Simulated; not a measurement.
# WS2Li, a composed functional: a self-consistent calculation at fixed positions

Program: an electronic-structure code (development build), plane waves with its own PAW datasets. The cell is a known structure type with other elements put in, at an estimated volume. It was generated, and needn't be a real material.

## Input

Lengths are in Å, energies in eV and positions fractional. Keys for the starting density, mixing and convergence are left out.

```yaml
crystal:
  lattice:
    - [1.736894, 3.008385, 0.0]
    - [-1.736894, 3.008385, 0.0]
    - [0.0, 0.0, 6.050986]
  atoms:
    - { symbol: W, position: [0.0, 0.0, 0.0], spin: 1.0 }
    - { symbol: S, position: [0.3333, 0.3334, 0.2247] }
    - { symbol: S, position: [0.6667, 0.6666, 0.7753] }
    - { symbol: Li, position: [0.0, 0.0, 0.5] }
kpoints:
  mp_grid: { grid: [6, 6, 3], shift: [0, 0, 0] }
magnetization:
  spin_polarized: true
scf:
  occupations: { method: gaussian, width: 0.0123 }
hamiltonian:
  pseudopotentials: { kind: paw }
  xc:
    exchange: pbe
    correlation: pbe
    exx: { coeff: 0.413, omega: 0.25 }
basis:
  ecutwfc: 420
```

## Result

- Free energy: -12399.7525 eV per cell, -3099.9381 eV per atom (its zero depends on the PAW datasets)
- Energy extrapolated to zero smearing: -12399.7525 eV per cell
- Valence electrons: 29
- k-points at the start of the run: 34
- Spin: collinear
- Total spin moment of the cell: about 1.0 μB

Electrons near each atom are the smooth valence density's integral over a sphere (radii in Å: W 1.40, S 1.32, Li 1.40). The spheres may overlap, only waves up to 11 Å⁻¹ are summed, and the values aren't ionic charges. The spin moments are the program's own, from other spheres that don't overlap.

| Atom | Electrons | Spin moment, μB |
|---|---|---|
| W 1 | 12.60 | 0.64 |
| S 2 | 5.68 | 0.03 |
| S 3 | 5.68 | 0.03 |
| Li 4 | 2.76 | 0.01 |

Long-wave Fourier components of the smooth valence density, as its integral over the cell times exp(-iG·r), in electrons:

| h k l | d, Å | Re | Im |
|---|---|---|---|
| 0 0 1 | 6.051 | 10.7 | 0.00 |
| 0 0 2 | 3.026 | 4.06 | 0.00 |
| 0 1 0 | 3.008 | 6.52 | 0.00 |
| 1 1 0 | 3.008 | 6.53 | 0.00 |
| 1 0 0 | 3.008 | 6.53 | 0.00 |
| 0 1 1 | 2.694 | 0.65 | 0.00 |
| 0 1 -1 | 2.694 | 8.01 | 0.00 |
| 1 1 1 | 2.694 | 8.01 | 0.00 |
| 1 1 -1 | 2.694 | 0.65 | 0.00 |
| 1 0 1 | 2.694 | 0.65 | 0.00 |
| 1 0 -1 | 2.694 | 8.01 | 0.00 |
| 0 1 2 | 2.133 | 6.37 | 0.00 |
| 0 1 -2 | 2.133 | 7.47 | 0.00 |
| 1 1 2 | 2.133 | 7.46 | 0.00 |

This state isn't known to be the ground state.
